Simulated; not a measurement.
# Bi4Sm2Au2, PBE: a self-consistent calculation at fixed positions

Program: an electronic-structure code (development build), plane waves with its own PAW datasets. The cell is disordered. It was generated, and needn't be a real material.

## Input

Lengths are in Å, energies in eV and positions fractional. Keys for the starting density, mixing and convergence are left out.

```yaml
crystal:
  lattice:
    - [5.351195, 1.498324, 0.757542]
    - [-1.544068, 6.215981, 1.904871]
    - [0.76675, 0.371541, 6.768153]
  atoms:
    - { symbol: Bi, position: [0.20453, 0.740652, 0.339184] }
    - { symbol: Bi, position: [0.736955, 0.668838, 0.255421] }
    - { symbol: Sm, position: [0.287675, 0.389695, 0.083198] }
    - { symbol: Sm, position: [0.637873, 0.030891, 0.831634] }
    - { symbol: Bi, position: [0.164016, 0.295226, 0.657809] }
    - { symbol: Bi, position: [0.182432, 0.82843, 0.738751] }
    - { symbol: Au, position: [0.824092, 0.075764, 0.332375] }
    - { symbol: Au, position: [0.772669, 0.599709, 0.702577] }
kpoints:
  mp_grid: { grid: [4, 3, 3], shift: [0.5, 0.5, 0.0] }
magnetization:
  spin_polarized: false
scf:
  occupations: { method: fermi_dirac }
  lower_state_search: "off"
hamiltonian:
  pseudopotentials: { kind: paw }
  xc: pbe
basis:
  ecutwfc: 420
```

## Result

- Free energy: -92365.5161 eV per cell, -11545.6895 eV per atom (its zero depends on the PAW datasets)
- Energy extrapolated to zero smearing: -92364.6508 eV per cell
- Valence electrons: 130
- k-points at the start of the run: 18
- Spin: not polarised

Electrons near each atom are the smooth valence density's integral over a sphere (radii in Å: Bi 1.40, Sm 1.40, Au 1.40). The spheres may overlap, only waves up to 11 Å⁻¹ are summed, and the values aren't ionic charges.

| Atom | Electrons |
|---|---|
| Bi 1 | 12.98 |
| Bi 2 | 12.89 |
| Sm 3 | 13.64 |
| Sm 4 | 13.69 |
| Bi 5 | 12.93 |
| Bi 6 | 12.94 |
| Au 7 | 17.74 |
| Au 8 | 17.82 |

Long-wave Fourier components of the smooth valence density, as the integral over the cell of the density times exp(-iG·r), in electrons:

| h k l | d, Å | Re | Im |
|---|---|---|---|
| 0 1 0 | 6.358 | -0.31 | 13.7 |
| 0 0 1 | 6.288 | -10.1 | 6.39 |
| 1 0 0 | 5.421 | 11.9 | 7.22 |
| 0 1 1 | 5.348 | -1.45 | -8.47 |
| 1 0 1 | 4.726 | -11.3 | -7.22 |
| 1 1 1 | 4.256 | 4.24 | -8.02 |
| 1 -1 0 | 4.152 | 6.99 | 8.09 |
| 1 1 0 | 4.099 | -7.08 | 11.9 |
| 0 1 -1 | 3.920 | -4.43 | -6.08 |
| 1 0 -1 | 3.680 | -16.5 | -3.55 |
| 1 -1 -1 | 3.476 | -13.5 | 8.71 |
| 1 -1 1 | 3.454 | 19.0 | -2.50 |
| 0 2 1 | 3.260 | 0.94 | 17.5 |
| 0 1 2 | 3.232 | -13.4 | 9.54 |

This state isn't known to be the ground state. Spin polarisation was switched off, and a magnetic state may lie much lower.
